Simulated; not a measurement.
# Lu, ωPBEh: a self-consistent calculation at fixed positions

Program: an electronic-structure code (development build), plane waves with its own PAW datasets. The cell is a known structure type with other elements put in, then strained and with its atoms displaced. It was generated, and needn't be a real material.

## Input

Lengths are in Å, energies in eV and positions fractional. Keys for the starting density, mixing and convergence are left out.

```yaml
crystal:
  lattice:
    - [-2.258268, 2.234411, 2.202238]
    - [2.270766, -2.242, 2.222325]
    - [2.224319, 2.208051, -2.209827]
  atoms:
    - { symbol: Lu, position: [0.08881, 0.139351, 0.163049] }
kpoints:
  mp_grid: { grid: [4, 3, 4], shift: [0, 0, 0] }
magnetization:
  spin_polarized: false
scf:
  occupations: { method: fermi_dirac }
hamiltonian:
  pseudopotentials: { kind: paw }
  xc: wpbeh
basis:
  ecutwfc: 420
```

## Result

The hybrid ran on the mesh above. Its free energy and density were then corrected to a 6×6×6 mesh, by adding the change that a PBE run showed between the two meshes.

- Free energy: -14722.5172 eV per cell, -14722.5172 eV per atom (its zero depends on the PAW datasets)
- Valence electrons: 25
- k-points at the start of the run: 26
- Spin: not polarised

Electrons near each atom are the smooth valence density's integral over a sphere (radii in Å: Lu 1.40). The spheres may overlap, only waves up to 11 Å⁻¹ are summed, and the values aren't ionic charges.

| Atom | Electrons |
|---|---|
| Lu 1 | 22.50 |

Long-wave Fourier components of the smooth valence density, as its integral over the cell times exp(-iG·r), in electrons:

| h k l | d, Å | Re | Im |
|---|---|---|---|
| 1 -1 0 | 3.184 | 16.7 | 5.48 |
| 0 1 0 | 3.162 | 11.2 | -13.4 |
| 1 0 -1 | 3.144 | 15.6 | 7.84 |
| 0 1 -1 | 3.140 | 17.2 | 2.58 |
| 0 0 1 | 3.136 | 9.06 | -14.9 |
| 1 0 0 | 3.130 | 14.8 | -9.22 |
| 1 -1 -1 | 2.247 | 3.21 | 13.8 |
| 1 -1 1 | 2.221 | 10.6 | -9.09 |
| 1 1 -1 | 2.212 | 12.8 | -5.55 |
| 1 -2 0 | 1.840 | 4.25 | 10.7 |
| 2 -1 -1 | 1.831 | 8.12 | 8.10 |
| 1 -2 1 | 1.829 | 11.3 | 1.92 |
| 0 2 -1 | 1.822 | 8.52 | -7.57 |
| 2 -1 0 | 1.821 | 11.1 | -2.71 |

This state isn't known to be the ground state.
